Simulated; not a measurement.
# Mn2Ca6S6Sn, BLYP: a self-consistent calculation at fixed positions

Program: an electronic-structure code (development build), plane waves with its own PAW datasets. The cell is a known structure type with other elements put in, at an estimated volume. It was generated, and needn't be a real material.

## Input

Lengths are in Å, energies in eV and positions fractional. Keys for the starting density, mixing and convergence are left out.

```yaml
crystal:
  lattice:
    - [4.977341, 2.873671, 3.430604]
    - [-4.977341, 2.873671, 3.430604]
    - [0.0, -5.747331, 3.430604]
  atoms:
    - { symbol: Mn, position: [0.37701, 0.37701, 0.37701] }
    - { symbol: Mn, position: [0.62299, 0.62299, 0.62299] }
    - { symbol: Ca, position: [0.2045, 0.35709, 0.89291] }
    - { symbol: Ca, position: [0.89291, 0.2045, 0.35709] }
    - { symbol: Ca, position: [0.35709, 0.89291, 0.2045] }
    - { symbol: Ca, position: [0.7955, 0.64291, 0.10709] }
    - { symbol: Ca, position: [0.10709, 0.7955, 0.64291] }
    - { symbol: Ca, position: [0.64291, 0.10709, 0.7955] }
    - { symbol: S, position: [0.5355, 0.2818, 0.1568] }
    - { symbol: S, position: [0.1568, 0.5355, 0.2818] }
    - { symbol: S, position: [0.2818, 0.1568, 0.5355] }
    - { symbol: S, position: [0.4645, 0.7182, 0.8432] }
    - { symbol: S, position: [0.8432, 0.4645, 0.7182] }
    - { symbol: S, position: [0.7182, 0.8432, 0.4645] }
    - { symbol: Sn, position: [0.0, 0.0, 0.0] }
kpoints:
  mp_grid: { grid: [3, 3, 3], shift: [0.5, 0.5, 0.5] }
magnetization:
  spin_polarized: false
scf:
  occupations: { method: fermi_dirac }
  lower_state_search: "off"
hamiltonian:
  pseudopotentials: { kind: paw }
  xc: blyp
basis:
  ecutwfc: 420
```

## Result

- Free energy: -30243.3917 eV per cell, -2016.2261 eV per atom (its zero depends on the PAW datasets)
- Energy extrapolated to zero smearing: -30243.1865 eV per cell
- Valence electrons: 140
- k-points at the start of the run: 6
- Spin: not polarised

Electrons near each atom are the smooth valence density's integral over a sphere (radii in Å: Mn 1.40, Ca 1.40, S 1.32, Sn 1.40). The spheres may overlap, only waves up to 11 Å⁻¹ are summed, and the values aren't ionic charges.

| Atom | Electrons |
|---|---|
| Mn 1 | 15.75 |
| Mn 2 | 15.75 |
| Ca 3 | 8.63 |
| Ca 4 | 8.63 |
| Ca 5 | 8.63 |
| Ca 6 | 8.63 |
| Ca 7 | 8.63 |
| Ca 8 | 8.63 |
| S 9 | 5.74 |
| S 10 | 5.74 |
| S 11 | 5.74 |
| S 12 | 5.74 |
| S 13 | 5.74 |
| S 14 | 5.74 |
| Sn 15 | 12.69 |

Long-wave Fourier components of the smooth valence density, as its integral over the cell times exp(-iG·r), in electrons:

| h k l | d, Å | Re | Im |
|---|---|---|---|
| 0 0 1 | 6.609 | -6.01 | 0.00 |
| 0 1 0 | 6.609 | -6.01 | 0.00 |
| 1 0 0 | 6.609 | -6.01 | 0.00 |
| 0 1 -1 | 4.977 | 25.0 | 0.00 |
| 1 0 -1 | 4.977 | 25.0 | 0.00 |
| 1 -1 0 | 4.977 | 25.0 | 0.00 |
| 0 1 1 | 4.419 | 2.59 | 0.00 |
| 1 0 1 | 4.419 | 2.59 | 0.00 |
| 1 1 0 | 4.419 | 2.59 | 0.00 |
| 1 -1 1 | 3.976 | -5.77 | 0.00 |
| 1 -1 -1 | 3.976 | -5.77 | 0.00 |
| 1 1 -1 | 3.976 | -5.77 | 0.00 |
| 1 1 1 | 3.431 | 7.91 | 0.00 |
| 0 0 2 | 3.304 | -3.32 | 0.00 |

This state isn't known to be the ground state.
